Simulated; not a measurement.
# CsCd3KAs3, PBE: a self-consistent calculation at fixed positions

Program: an electronic-structure code (development build), plane waves with its own PAW datasets. The cell is a crystal's, with a point defect. It was generated, and needn't be a real material.

## Input

Lengths are in Å, energies in eV and positions fractional. Keys for the starting density, mixing and convergence are left out.

```yaml
crystal:
  lattice:
    - [4.532284, -0.028741, -0.018238]
    - [-0.028741, 4.542215, -0.023182]
    - [-0.043728, -0.055581, 10.946445]
  atoms:
    - { symbol: Cs, position: [0.98522, 0.997226, 0.509988] }
    - { symbol: Cd, position: [0.992035, 0.483503, 0.155579] }
    - { symbol: Cd, position: [0.500773, 0.994491, 0.172557] }
    - { symbol: Cd, position: [0.990753, 0.483916, 0.848452] }
    - { symbol: K, position: [0.510961, 0.994404, 0.822608] }
    - { symbol: As, position: [0.50563, 0.501594, 0.290883] }
    - { symbol: As, position: [0.498752, 0.481383, 0.702007] }
    - { symbol: As, position: [0.013805, 0.974499, 0.985939] }
kpoints:
  mp_grid: { grid: [4, 4, 2], shift: [0.5, 0.0, 0.5] }
magnetization:
  spin_polarized: false
scf:
  occupations: { method: fermi_dirac }
  lower_state_search: "off"
hamiltonian:
  pseudopotentials: { kind: paw }
  xc: pbe
basis:
  ecutwfc: 420
```

## Result

- Free energy: -46540.3388 eV per cell, -5817.5424 eV per atom (its zero depends on the PAW datasets)
- Energy extrapolated to zero smearing: -46540.2604 eV per cell
- Valence electrons: 123
- k-points at the start of the run: 16
- Spin: not polarised

Electrons near each atom are the smooth valence density's integral over a sphere (radii in Å: Cs 1.40, Cd 1.40, K 1.40, As 1.40). The spheres may overlap, only waves up to 11 Å⁻¹ are summed, and the values aren't ionic charges.

| Atom | Electrons |
|---|---|
| Cs 1 | 6.68 |
| Cd 2 | 18.71 |
| Cd 3 | 18.75 |
| Cd 4 | 18.80 |
| K 5 | 8.16 |
| As 6 | 14.05 |
| As 7 | 14.02 |
| As 8 | 14.05 |

Long-wave Fourier components of the smooth valence density, as its integral over the cell times exp(-iG·r), in electrons:

| h k l | d, Å | Re | Im |
|---|---|---|---|
| 0 0 1 | 10.946 | 33.1 | -8.05 |
| 0 0 2 | 5.473 | -29.7 | -7.82 |
| 0 1 0 | 4.542 | -16.9 | -1.82 |
| 1 0 0 | 4.532 | 2.39 | 2.09 |
| 0 1 -1 | 4.210 | 4.30 | 7.36 |
| 1 0 -1 | 4.199 | 21.5 | -9.99 |
| 0 1 1 | 4.180 | 7.36 | -5.88 |
| 1 0 1 | 4.175 | 21.8 | 9.26 |
| 0 0 3 | 3.649 | -26.3 | 6.49 |
| 0 1 -2 | 3.513 | 32.8 | 9.16 |
| 1 0 -2 | 3.505 | 35.3 | -11.9 |
| 0 1 2 | 3.478 | 31.0 | -2.27 |
| 1 0 2 | 3.477 | 34.3 | 8.53 |
| 1 -1 0 | 3.229 | -12.8 | -1.28 |

This state isn't known to be the ground state.
